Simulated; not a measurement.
# Ce3Au3In3, PBE: a self-consistent calculation at fixed positions

Program: an electronic-structure code (development build), plane waves with its own PAW datasets. The cell matches entry 1510084 of the Crystallography Open Database, at 1.006 times its volume per atom.

## Input

Lengths are in Å, energies in eV and positions fractional. Keys for the starting density, mixing and convergence are left out.

```yaml
crystal:
  lattice:
    - [7.71281631, 0.0, 0.0]
    - [-3.85640815, 6.67949129, 0.0]
    - [0.0, 0.0, 4.26419151]
  atoms:
    - { symbol: Ce, position: [0.585, 0.0, 0.5] }
    - { symbol: Ce, position: [0.415, 0.415, 0.5] }
    - { symbol: Ce, position: [0.0, 0.585, 0.5] }
    - { symbol: Au, position: [0.0, 0.0, 0.5] }
    - { symbol: Au, position: [0.3333, 0.6667, 0.0] }
    - { symbol: Au, position: [0.6667, 0.3333, 0.0] }
    - { symbol: In, position: [0.245, 0.0, 0.0] }
    - { symbol: In, position: [0.755, 0.755, 0.0] }
    - { symbol: In, position: [0.0, 0.245, 0.0] }
kpoints:
  mp_grid: { grid: [3, 3, 4], shift: [0.0, 0.0, 0.0] }
magnetization:
  spin_polarized: true
scf:
  occupations: { method: fermi_dirac }
hamiltonian:
  pseudopotentials: { kind: paw }
  xc: pbe
basis:
  ecutwfc: 420
```

## Result

- Free energy: -75974.2899 eV per cell, -8441.5878 eV per atom (its zero depends on the PAW datasets)
- Energy extrapolated to zero smearing: -75973.9340 eV per cell
- Valence electrons: 132
- k-points at the start of the run: 12
- Spin: collinear
- Total spin moment of the cell: about 2.8 μB

Electrons near each atom are the smooth valence density's integral over a sphere (radii in Å: Ce 1.40, Au 1.40, In 1.40). The spheres may overlap, only waves up to 11 Å⁻¹ are summed, and the values aren't ionic charges. The spin moments are the program's own, from other spheres that don't overlap.

| Atom | Electrons | Spin moment, μB |
|---|---|---|
| Ce 1 | 9.30 | 0.82 |
| Ce 2 | 9.30 | 0.82 |
| Ce 3 | 9.30 | 0.82 |
| Au 4 | 17.95 | 0.00 |
| Au 5 | 17.91 | 0.01 |
| Au 6 | 17.91 | 0.01 |
| In 7 | 11.54 | 0.00 |
| In 8 | 11.54 | 0.00 |
| In 9 | 11.54 | 0.00 |

Long-wave Fourier components of the smooth valence density, as its integral over the cell times exp(-iG·r), in electrons:

| h k l | d, Å | Re | Im |
|---|---|---|---|
| 1 -1 0 | 6.679 | 5.19 | 0.00 |
| 0 1 0 | 6.679 | 5.20 | 0.00 |
| 1 0 0 | 6.679 | 5.20 | 0.00 |
| 0 0 1 | 4.264 | 22.3 | 0.00 |
| 1 -2 0 | 3.856 | 25.6 | -5.44 |
| 2 -1 0 | 3.856 | 25.6 | 5.44 |
| 1 1 0 | 3.856 | 25.6 | -5.44 |
| 1 -1 1 | 3.594 | -13.4 | 0.00 |
| 1 -1 -1 | 3.594 | -13.4 | 0.00 |
| 0 1 1 | 3.594 | -13.4 | 0.00 |
| 0 1 -1 | 3.594 | -13.4 | 0.00 |
| 1 0 1 | 3.594 | -13.4 | 0.00 |
| 1 0 -1 | 3.594 | -13.4 | 0.00 |
| 2 -2 0 | 3.340 | 2.27 | 0.00 |

This state isn't known to be the ground state. An open f shell has many self-consistent states, and a run often ends in a higher one.
